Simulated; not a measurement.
# CCl3, PBE: a self-consistent calculation at fixed positions

Program: an electronic-structure code (development build), plane waves with its own PAW datasets. The system is an isolated atom, molecule or cluster in a periodic box.

## Input

Lengths are in Å, energies in eV and positions fractional. Keys for the starting density, mixing and convergence are left out.

```yaml
crystal:
  lattice:
    - [10.123453, 0.0, 0.0]
    - [0.0, 11.229195, 0.0]
    - [0.0, 0.0, 11.760134]
  atoms:
    - { symbol: C, position: [0.512268428, 0.474587284, 0.508637899], spin: 0.25 }
    - { symbol: Cl, position: [0.532563186, 0.424831696, 0.381657881], spin: 0.25 }
    - { symbol: Cl, position: [0.552157938, 0.394365549, 0.618342119], spin: 0.25 }
    - { symbol: Cl, position: [0.447842062, 0.605634451, 0.526343567], spin: 0.25 }
kpoints:
  mp_grid: { grid: [1, 1, 1], shift: [0.0, 0.0, 0.0] }
magnetization:
  spin_polarized: true
scf:
  occupations: { method: fermi_dirac }
hamiltonian:
  pseudopotentials: { kind: paw }
  xc: pbe
basis:
  ecutwfc: 420
```

## Result

- Free energy: -3488.2785 eV per cell, -872.0696 eV per atom (its zero depends on the PAW datasets)
- Energy extrapolated to zero smearing: -3488.2771 eV per cell
- Valence electrons: 25
- k-points at the start of the run: 1
- Spin: collinear
- Total spin moment of the cell: about 1.0 μB

Electrons near each atom are the smooth valence density's integral over a sphere (radii in Å: C 1.06, Cl 1.28). The spheres may overlap, only waves up to 11 Å⁻¹ are summed, and the values aren't ionic charges. The spin moments are the program's own, from other spheres that don't overlap.

| Atom | Electrons | Spin moment, μB |
|---|---|---|
| C 1 | 4.67 | 0.33 |
| Cl 2 | 6.56 | 0.04 |
| Cl 3 | 6.53 | 0.04 |
| Cl 4 | 6.53 | 0.04 |

Long-wave Fourier components of the smooth valence density, as its integral over the cell times exp(-iG·r), in electrons:

| h k l | d, Å | Re | Im |
|---|---|---|---|
| 0 0 1 | 11.760 | -20.2 | 1.30 |
| 0 1 0 | 11.229 | -20.2 | -3.61 |
| 1 0 0 | 10.123 | -22.6 | 1.62 |
| 0 1 1 | 8.121 | 16.4 | 1.16 |
| 0 1 -1 | 8.121 | 16.3 | 2.34 |
| 1 0 1 | 7.672 | 18.1 | -1.77 |
| 1 0 -1 | 7.672 | 18.5 | 0.30 |
| 1 1 0 | 7.519 | 21.3 | 1.94 |
| 1 -1 0 | 7.519 | 15.2 | -4.71 |
| 1 1 1 | 6.335 | -17.3 | 0.05 |
| 1 1 -1 | 6.335 | -17.4 | -2.00 |
| 1 -1 1 | 6.335 | -12.3 | 2.13 |
| 1 -1 -1 | 6.335 | -12.4 | 2.51 |
| 0 0 2 | 5.880 | 9.79 | -2.22 |

This state isn't known to be the ground state.
